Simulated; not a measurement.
# Ce2Pd2Si4, PBE: a self-consistent calculation at fixed positions

Program: an electronic-structure code (development build), plane waves with its own PAW datasets. The cell is a known structure type with other elements put in, then strained and with its atoms displaced. It was generated, and needn't be a real material.

## Input

Lengths are in Å, energies in eV and positions fractional. Keys for the starting density, mixing and convergence are left out.

```yaml
crystal:
  lattice:
    - [4.15045, -0.047989, -0.093616]
    - [2.168775, -8.55655, -0.091185]
    - [0.092525, -0.022499, -4.318843]
  atoms:
    - { symbol: Ce, position: [0.119868, 0.788376, 0.73238], spin: 1.0 }
    - { symbol: Ce, position: [0.872408, 0.230387, 0.256928], spin: 1.0 }
    - { symbol: Pd, position: [0.312367, 0.369181, 0.710515], spin: 1.0 }
    - { symbol: Pd, position: [0.635668, 0.637928, 0.277369], spin: 1.0 }
    - { symbol: Si, position: [0.769947, 0.537881, 0.782474] }
    - { symbol: Si, position: [0.251903, 0.513189, 0.239741] }
    - { symbol: Si, position: [0.497429, 0.086258, 0.774621] }
    - { symbol: Si, position: [0.496183, 0.910205, 0.24313] }
kpoints:
  mp_grid: { grid: [5, 2, 4], shift: [0.5, 0.5, 0.0] }
magnetization:
  spin_polarized: true
scf:
  occupations: { method: fermi_dirac, width: 0.0401 }
hamiltonian:
  pseudopotentials: { kind: paw }
  xc: pbe
basis:
  ecutwfc: 420
```

## Result

- Free energy: -29645.1693 eV per cell, -3705.6462 eV per atom (its zero depends on the PAW datasets)
- Energy extrapolated to zero smearing: -29645.1431 eV per cell
- Valence electrons: 76
- k-points at the start of the run: 20
- Spin: collinear
- Total spin moment of the cell: about 0.3 μB

Electrons near each atom are the smooth valence density's integral over a sphere (radii in Å: Ce 1.40, Pd 1.40, Si 1.40). The spheres may overlap, only waves up to 11 Å⁻¹ are summed, and the values aren't ionic charges. The spin moments are the program's own, from other spheres that don't overlap.

| Atom | Electrons | Spin moment, μB |
|---|---|---|
| Ce 1 | 9.38 | -0.24 |
| Ce 2 | 9.29 | 0.55 |
| Pd 3 | 17.63 | 0.00 |
| Pd 4 | 17.97 | -0.01 |
| Si 5 | 3.74 | 0.00 |
| Si 6 | 3.85 | 0.00 |
| Si 7 | 3.29 | 0.00 |
| Si 8 | 3.38 | 0.00 |

Long-wave Fourier components of the smooth valence density, as its integral over the cell times exp(-iG·r), in electrons:

| h k l | d, Å | Re | Im |
|---|---|---|---|
| 0 1 0 | 8.531 | -19.6 | 1.43 |
| 0 0 1 | 4.316 | -6.13 | -0.28 |
| 0 2 0 | 4.265 | -10.8 | 0.49 |
| 1 1 0 | 4.050 | -0.59 | -1.47 |
| 1 0 0 | 4.009 | -8.57 | -2.29 |
| 0 1 1 | 3.866 | 12.5 | 0.77 |
| 0 1 -1 | 3.836 | -5.60 | -0.26 |
| 1 2 0 | 3.387 | 17.6 | 2.89 |
| 1 -1 0 | 3.316 | 16.0 | 4.05 |
| 0 2 1 | 3.048 | -22.2 | 0.01 |
| 1 1 1 | 3.022 | -25.4 | -4.31 |
| 0 2 -1 | 3.019 | 25.1 | -2.65 |
| 1 0 1 | 2.998 | 24.9 | 5.10 |
| 1 1 -1 | 2.889 | 25.5 | 2.45 |

This state isn't known to be the ground state. An open f shell has many self-consistent states, and a run often ends in a higher one.
